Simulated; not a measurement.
# SeBi2O2, r2SCAN: a self-consistent calculation at fixed positions

Program: an electronic-structure code (development build), plane waves with its own PAW datasets. The cell is disordered. It was generated, and needn't be a real material.

## Input

Lengths are in Å, energies in eV and positions fractional. Keys for the starting density, mixing and convergence are left out.

```yaml
crystal:
  lattice:
    - [4.223578, -1.335573, 0.749747]
    - [0.750762, 4.543047, 1.135536]
    - [-0.537015, 1.143075, 4.772733]
  atoms:
    - { symbol: Se, position: [0.677117, 0.556943, 0.590877] }
    - { symbol: Bi, position: [0.0457, 0.169487, 0.454914] }
    - { symbol: Bi, position: [0.270101, 0.850497, 0.102957] }
    - { symbol: O, position: [0.559287, 0.302688, 0.17332] }
    - { symbol: O, position: [0.536017, 0.995417, 0.626547] }
kpoints:
  mp_grid: { grid: [4, 4, 4], shift: [0.5, 0.0, 0.0] }
magnetization:
  spin_polarized: false
scf:
  occupations: { method: gaussian, width: 0.258 }
  lower_state_search: "off"
hamiltonian:
  pseudopotentials: { kind: paw }
  xc: r2scan
basis:
  ecutwfc: 500
```

## Result

- Free energy: -31430.9287 eV per cell, -6286.1857 eV per atom (its zero depends on the PAW datasets)
- Energy extrapolated to zero smearing: -31430.8702 eV per cell
- Valence electrons: 58
- k-points at the start of the run: 32
- Spin: not polarised

Electrons near each atom are the smooth valence density's integral over a sphere (radii in Å: Se 1.40, Bi 1.40, O 0.95). The spheres may overlap, only waves up to 11 Å⁻¹ are summed, and the values aren't ionic charges.

| Atom | Electrons |
|---|---|
| Se 1 | 14.83 |
| Bi 2 | 12.78 |
| Bi 3 | 12.71 |
| O 4 | 5.46 |
| O 5 | 5.54 |

Long-wave Fourier components of the smooth valence density, as the integral over the cell of the density times exp(-iG·r), in electrons:

| h k l | d, Å | Re | Im |
|---|---|---|---|
| 1 0 0 | 4.469 | -6.88 | 1.19 |
| 0 0 1 | 4.440 | -14.0 | -3.34 |
| 0 1 0 | 4.246 | 2.59 | -0.98 |
| 0 1 1 | 4.089 | 1.36 | 2.69 |
| 1 -1 0 | 3.248 | 2.29 | -9.45 |
| 1 0 1 | 3.208 | -13.7 | -16.5 |
| 1 -1 -1 | 3.120 | -13.6 | -9.22 |
| 1 0 -1 | 3.095 | 7.00 | -8.82 |
| 1 1 0 | 2.933 | 6.88 | -19.2 |
| 1 1 1 | 2.923 | 9.12 | 4.06 |
| 0 1 -1 | 2.560 | 7.92 | 9.02 |
| 0 1 2 | 2.457 | 8.14 | 3.57 |
| 0 2 1 | 2.358 | -1.14 | 25.8 |
| 1 -1 1 | 2.305 | -11.9 | -0.15 |

This state isn't known to be the ground state.
